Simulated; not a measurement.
# Ge2Se6Li4, a composed functional: a self-consistent calculation at fixed positions

Program: an electronic-structure code (development build), plane waves with its own PAW datasets. The cell is a known structure type with other elements put in, at an estimated volume. It was generated, and needn't be a real material.

## Input

Lengths are in Å, energies in eV and positions fractional. Keys for the starting density, mixing and convergence are left out.

```yaml
crystal:
  lattice:
    - [0.0, 7.011943, 0.0]
    - [6.085889, -3.505972, 0.0]
    - [3.884996, 0.0, -6.475965]
  atoms:
    - { symbol: Ge, position: [0.15932, 0.4856, 0.8429] }
    - { symbol: Ge, position: [0.32628, 0.4856, 0.3429] }
    - { symbol: Se, position: [0.18079, 0.20634, 0.7315] }
    - { symbol: Se, position: [0.02555, 0.20634, 0.2315] }
    - { symbol: Se, position: [0.53428, 0.86988, 0.7212] }
    - { symbol: Se, position: [0.3356, 0.86988, 0.2212] }
    - { symbol: Se, position: [0.85252, 0.53364, 0.7492] }
    - { symbol: Se, position: [0.68112, 0.53364, 0.2492] }
    - { symbol: Li, position: [0.496, 0.122, 0.84] }
    - { symbol: Li, position: [0.626, 0.122, 0.34] }
    - { symbol: Li, position: [0.783, 0.744, 0.897] }
    - { symbol: Li, position: [0.961, 0.744, 0.397] }
kpoints:
  mp_grid: { grid: [3, 4, 3], shift: [0.5, 0.0, 0.5] }
magnetization:
  spin_polarized: false
scf:
  occupations: { method: fermi_dirac }
  lower_state_search: "off"
hamiltonian:
  pseudopotentials: { kind: paw }
  xc: { exchange: { slater: 0.26, rpbe: 0.74 }, correlation: pbe }
basis:
  ecutwfc: 420
```

## Result

- Free energy: -42010.1027 eV per cell, -3500.8419 eV per atom (its zero depends on the PAW datasets)
- Energy extrapolated to zero smearing: -42010.1024 eV per cell
- Valence electrons: 136
- k-points at the start of the run: 19
- Spin: not polarised

Electrons near each atom are the smooth valence density's integral over a sphere (radii in Å: Ge 1.40, Se 1.40, Li 1.40). The spheres may overlap, only waves up to 11 Å⁻¹ are summed, and the values aren't ionic charges.

| Atom | Electrons |
|---|---|
| Ge 1 | 12.88 |
| Ge 2 | 12.88 |
| Se 3 | 14.98 |
| Se 4 | 14.98 |
| Se 5 | 15.05 |
| Se 6 | 15.05 |
| Se 7 | 15.08 |
| Se 8 | 15.08 |
| Li 9 | 2.91 |
| Li 10 | 2.91 |
| Li 11 | 3.03 |
| Li 12 | 3.03 |

Long-wave Fourier components of the smooth valence density, as its integral over the cell times exp(-iG·r), in electrons:

| h k l | d, Å | Re | Im |
|---|---|---|---|
| 1 0 0 | 5.821 | 0.93 | -16.4 |
| 1 -1 0 | 5.821 | 0.93 | 16.4 |
| 0 1 0 | 5.219 | -21.2 | -1.10 |
| 1 0 1 | 5.120 | 3.76 | 7.62 |
| 1 -1 -1 | 5.120 | -3.76 | 7.62 |
| 1 0 -1 | 3.818 | 8.69 | -8.10 |
| 1 -1 1 | 3.818 | -8.69 | -8.10 |
| 0 1 2 | 3.747 | 10.2 | -20.0 |
| 1 1 1 | 3.511 | -13.8 | -49.4 |
| 1 -2 -1 | 3.511 | 13.8 | -49.4 |
| 2 -1 0 | 3.506 | 47.2 | 0.00 |
| 1 0 2 | 3.254 | 6.96 | 8.30 |
| 1 -1 -2 | 3.254 | 6.96 | -8.30 |
| 0 0 2 | 3.238 | -74.8 | 11.9 |

This state isn't known to be the ground state.
